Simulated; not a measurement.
# H5MoGa8Cl2, PBE: a self-consistent calculation at fixed positions

Program: an electronic-structure code (development build), plane waves with its own PAW datasets. The cell is a crystal's, with a point defect. It was generated, and needn't be a real material.

## Input

Lengths are in Å, energies in eV and positions fractional. Keys for the starting density, mixing and convergence are left out.

```yaml
crystal:
  lattice:
    - [-3.474747, 3.457374, 4.556306]
    - [3.526589, -3.470145, 4.602908]
    - [3.422476, 3.417874, -4.565517]
  atoms:
    - { symbol: H, position: [0.293688, 0.275183, 0.040318] }
    - { symbol: Mo, position: [0.765531, 0.772756, 0.994105] }
    - { symbol: H, position: [0.648801, 0.80668, 0.461706] }
    - { symbol: H, position: [0.842247, 0.361021, 0.193662] }
    - { symbol: H, position: [0.351084, 0.166506, 0.482332] }
    - { symbol: H, position: [0.152391, 0.66694, 0.830376] }
    - { symbol: Ga, position: [0.3287, 0.567565, 0.488337] }
    - { symbol: Ga, position: [0.570704, 0.058464, 0.180284] }
    - { symbol: Ga, position: [0.073966, 0.882084, 0.534312] }
    - { symbol: Ga, position: [0.817799, 0.312216, 0.779829] }
    - { symbol: Ga, position: [0.123015, 0.675592, 0.231335] }
    - { symbol: Ga, position: [0.952024, 0.161504, 0.466808] }
    - { symbol: Ga, position: [0.438291, 0.966734, 0.794665] }
    - { symbol: Ga, position: [0.632529, 0.405673, 0.47419] }
    - { symbol: Cl, position: [0.981938, 0.978813, 0.967348] }
    - { symbol: Cl, position: [0.505248, 0.501823, 0.036088] }
kpoints:
  mp_grid: { grid: [4, 3, 4], shift: [0.5, 0.5, 0.5] }
magnetization:
  spin_polarized: false
scf:
  occupations: { method: fermi_dirac }
  lower_state_search: "off"
hamiltonian:
  pseudopotentials: { kind: paw }
  xc: pbe
basis:
  ecutwfc: 420
```

## Result

- Free energy: -37440.7885 eV per cell, -2340.0493 eV per atom (its zero depends on the PAW datasets)
- Energy extrapolated to zero smearing: -37440.6684 eV per cell
- Valence electrons: 137
- k-points at the start of the run: 24
- Spin: not polarised

Electrons near each atom are the smooth valence density's integral over a sphere (radii in Å: H 0.66, Mo 1.40, Ga 1.40, Cl 1.28). The spheres may overlap, only waves up to 11 Å⁻¹ are summed, and the values aren't ionic charges.

| Atom | Electrons |
|---|---|
| H 1 | 0.49 |
| Mo 2 | 13.07 |
| H 3 | 0.50 |
| H 4 | 0.51 |
| H 5 | 0.52 |
| H 6 | 0.51 |
| Ga 7 | 12.41 |
| Ga 8 | 12.97 |
| Ga 9 | 12.77 |
| Ga 10 | 12.09 |
| Ga 11 | 12.75 |
| Ga 12 | 12.43 |
| Ga 13 | 12.86 |
| Ga 14 | 12.46 |
| Cl 15 | 6.47 |
| Cl 16 | 6.20 |

Long-wave Fourier components of the smooth valence density, as its integral over the cell times exp(-iG·r), in electrons:

| h k l | d, Å | Re | Im |
|---|---|---|---|
| 0 1 0 | 5.565 | 8.11 | 5.82 |
| 1 0 -1 | 5.506 | -4.45 | 16.7 |
| 0 1 -1 | 5.505 | 3.88 | 5.89 |
| 1 0 0 | 5.491 | 0.77 | 11.1 |
| 1 -1 0 | 4.924 | -12.7 | -3.91 |
| 0 0 1 | 4.850 | -11.1 | -2.33 |
| 1 1 -1 | 4.579 | -67.5 | 5.12 |
| 1 -1 -1 | 3.474 | -3.12 | 0.09 |
| 1 -1 1 | 3.437 | 0.67 | -1.67 |
| 0 2 -1 | 3.370 | 22.4 | -0.79 |
| 1 1 0 | 3.340 | 26.4 | 6.69 |
| 2 0 -1 | 3.337 | 22.2 | 10.4 |
| 1 1 -2 | 3.320 | 15.1 | -3.82 |
| 1 -2 0 | 2.963 | -12.1 | -11.3 |

This state isn't known to be the ground state.
